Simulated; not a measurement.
# HfF6Rb2, PBE: a self-consistent calculation at fixed positions

Program: an electronic-structure code (development build), plane waves with its own PAW datasets. The cell is strained, with displaced atoms. It was generated, and needn't be a real material.

## Input

Lengths are in Å, energies in eV and positions fractional. Keys for the starting density, mixing and convergence are left out.

```yaml
crystal:
  lattice:
    - [6.168568, 0.102088, -0.098467]
    - [-2.995874, 5.366409, 0.124676]
    - [-0.077293, 0.068381, 4.785786]
  atoms:
    - { symbol: Hf, position: [0.002008, 0.995922, 0.997456] }
    - { symbol: F, position: [0.157723, 0.832503, 0.201918] }
    - { symbol: F, position: [0.163001, 0.338839, 0.207043] }
    - { symbol: F, position: [0.658202, 0.839403, 0.196777] }
    - { symbol: F, position: [0.849963, 0.21158, 0.797687] }
    - { symbol: F, position: [0.34383, 0.162383, 0.797105] }
    - { symbol: F, position: [0.856886, 0.666955, 0.79064] }
    - { symbol: Rb, position: [0.317451, 0.651805, 0.683645] }
    - { symbol: Rb, position: [0.680735, 0.340228, 0.319084] }
kpoints:
  mp_grid: { grid: [4, 4, 4], shift: [0.5, 0.5, 0.5] }
magnetization:
  spin_polarized: false
scf:
  occupations: { method: fermi_dirac }
  lower_state_search: "off"
hamiltonian:
  pseudopotentials: { kind: paw }
  xc: pbe
basis:
  ecutwfc: 420
```

## Result

- Free energy: -27119.5103 eV per cell, -3013.2789 eV per atom (its zero depends on the PAW datasets)
- Energy extrapolated to zero smearing: -27119.5103 eV per cell
- Valence electrons: 86
- k-points at the start of the run: 32
- Spin: not polarised

Electrons near each atom are the smooth valence density's integral over a sphere (radii in Å: Hf 1.40, F 0.96, Rb 1.40). The spheres may overlap, only waves up to 11 Å⁻¹ are summed, and the values aren't ionic charges.

| Atom | Electrons |
|---|---|
| Hf 1 | 24.20 |
| F 2 | 6.76 |
| F 3 | 6.70 |
| F 4 | 6.69 |
| F 5 | 6.70 |
| F 6 | 6.70 |
| F 7 | 6.71 |
| Rb 8 | 7.46 |
| Rb 9 | 7.46 |

Long-wave Fourier components of the smooth valence density, as its integral over the cell times exp(-iG·r), in electrons:

| h k l | d, Å | Re | Im |
|---|---|---|---|
| 1 0 0 | 5.435 | 24.2 | -0.90 |
| 0 1 0 | 5.413 | 19.5 | -0.30 |
| 1 -1 0 | 5.281 | 18.6 | -1.73 |
| 0 0 1 | 4.782 | 27.4 | 0.52 |
| 0 1 1 | 3.637 | 25.7 | -0.63 |
| 1 -1 -1 | 3.622 | 18.7 | 0.41 |
| 1 0 -1 | 3.616 | 23.5 | -1.43 |
| 1 0 1 | 3.565 | 21.5 | 0.74 |
| 0 1 -1 | 3.534 | 20.3 | 1.75 |
| 1 -1 1 | 3.473 | 25.4 | -1.82 |
| 1 1 0 | 3.161 | 14.9 | -0.25 |
| 2 -1 0 | 3.082 | 14.8 | -3.13 |
| 1 -2 0 | 3.070 | 15.4 | -3.92 |
| 2 0 0 | 2.718 | 0.02 | 0.22 |

This state isn't known to be the ground state.
